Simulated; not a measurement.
# S8CuFeCr4, PBE: a self-consistent calculation at fixed positions

Program: an electronic-structure code (development build), plane waves with its own PAW datasets. The cell is strained, with displaced atoms. It was generated, and needn't be a real material.

## Input

Lengths are in Å, energies in eV and positions fractional. Keys for the starting density, mixing and convergence are left out.

```yaml
crystal:
  lattice:
    - [0.138463, 4.903883, 4.997132]
    - [4.912688, 0.090093, 5.045503]
    - [5.032734, 5.072299, -0.029953]
  atoms:
    - { symbol: S, position: [0.62003, 0.611033, 0.623218] }
    - { symbol: S, position: [0.154494, 0.620302, 0.612495] }
    - { symbol: S, position: [0.608926, 0.61515, 0.151462] }
    - { symbol: S, position: [0.614705, 0.123817, 0.637019] }
    - { symbol: S, position: [0.131848, 0.135007, 0.118671] }
    - { symbol: S, position: [0.634525, 0.120885, 0.125436] }
    - { symbol: S, position: [0.124083, 0.129961, 0.597228] }
    - { symbol: S, position: [0.13427, 0.589764, 0.127428] }
    - { symbol: Cu, position: [0.767665, 0.749282, 0.749852] }
    - { symbol: Fe, position: [0.006537, 0.985129, 0.006147] }
    - { symbol: Cr, position: [0.384858, 0.378062, 0.37284] }
    - { symbol: Cr, position: [0.900334, 0.392311, 0.356661] }
    - { symbol: Cr, position: [0.394866, 0.350028, 0.885275] }
    - { symbol: Cr, position: [0.375856, 0.890887, 0.376418] }
kpoints:
  mp_grid: { grid: [3, 3, 3], shift: [0.0, 0.0, 0.5] }
magnetization:
  spin_polarized: false
scf:
  occupations: { method: fermi_dirac }
  lower_state_search: "off"
hamiltonian:
  pseudopotentials: { kind: paw }
  xc: pbe
basis:
  ecutwfc: 420
```

## Result

- Free energy: -31837.3695 eV per cell, -2274.0978 eV per atom (its zero depends on the PAW datasets)
- Energy extrapolated to zero smearing: -31837.0313 eV per cell
- Valence electrons: 139
- k-points at the start of the run: 14
- Spin: not polarised

Electrons near each atom are the smooth valence density's integral over a sphere (radii in Å: S 1.32, Cu 1.40, Fe 1.40, Cr 1.40). The spheres may overlap, only waves up to 11 Å⁻¹ are summed, and the values aren't ionic charges.

| Atom | Electrons |
|---|---|
| S 1 | 5.36 |
| S 2 | 5.42 |
| S 3 | 5.38 |
| S 4 | 5.44 |
| S 5 | 5.40 |
| S 6 | 5.53 |
| S 7 | 5.44 |
| S 8 | 5.56 |
| Cu 9 | 18.90 |
| Fe 10 | 15.95 |
| Cr 11 | 13.36 |
| Cr 12 | 13.55 |
| Cr 13 | 13.45 |
| Cr 14 | 13.42 |

Long-wave Fourier components of the smooth valence density, as its integral over the cell times exp(-iG·r), in electrons:

| h k l | d, Å | Re | Im |
|---|---|---|---|
| 0 0 1 | 5.851 | -2.53 | -3.19 |
| 1 1 1 | 5.805 | -4.65 | 3.80 |
| 0 1 0 | 5.660 | -3.33 | -1.16 |
| 1 0 0 | 5.588 | -2.77 | -1.61 |
| 1 1 0 | 5.036 | -6.34 | 3.00 |
| 1 0 1 | 4.938 | -4.97 | 0.88 |
| 0 1 1 | 4.898 | -3.15 | 0.62 |
| 1 1 2 | 3.572 | 28.0 | -2.88 |
| 0 1 -1 | 3.554 | 28.0 | -3.61 |
| 1 2 1 | 3.519 | 27.7 | 0.34 |
| 1 0 -1 | 3.504 | 28.2 | 1.83 |
| 2 1 1 | 3.498 | 27.8 | 0.39 |
| 1 -1 0 | 3.390 | 27.0 | -5.27 |
| 1 1 -1 | 3.048 | 27.7 | 26.8 |

This state isn't known to be the ground state.
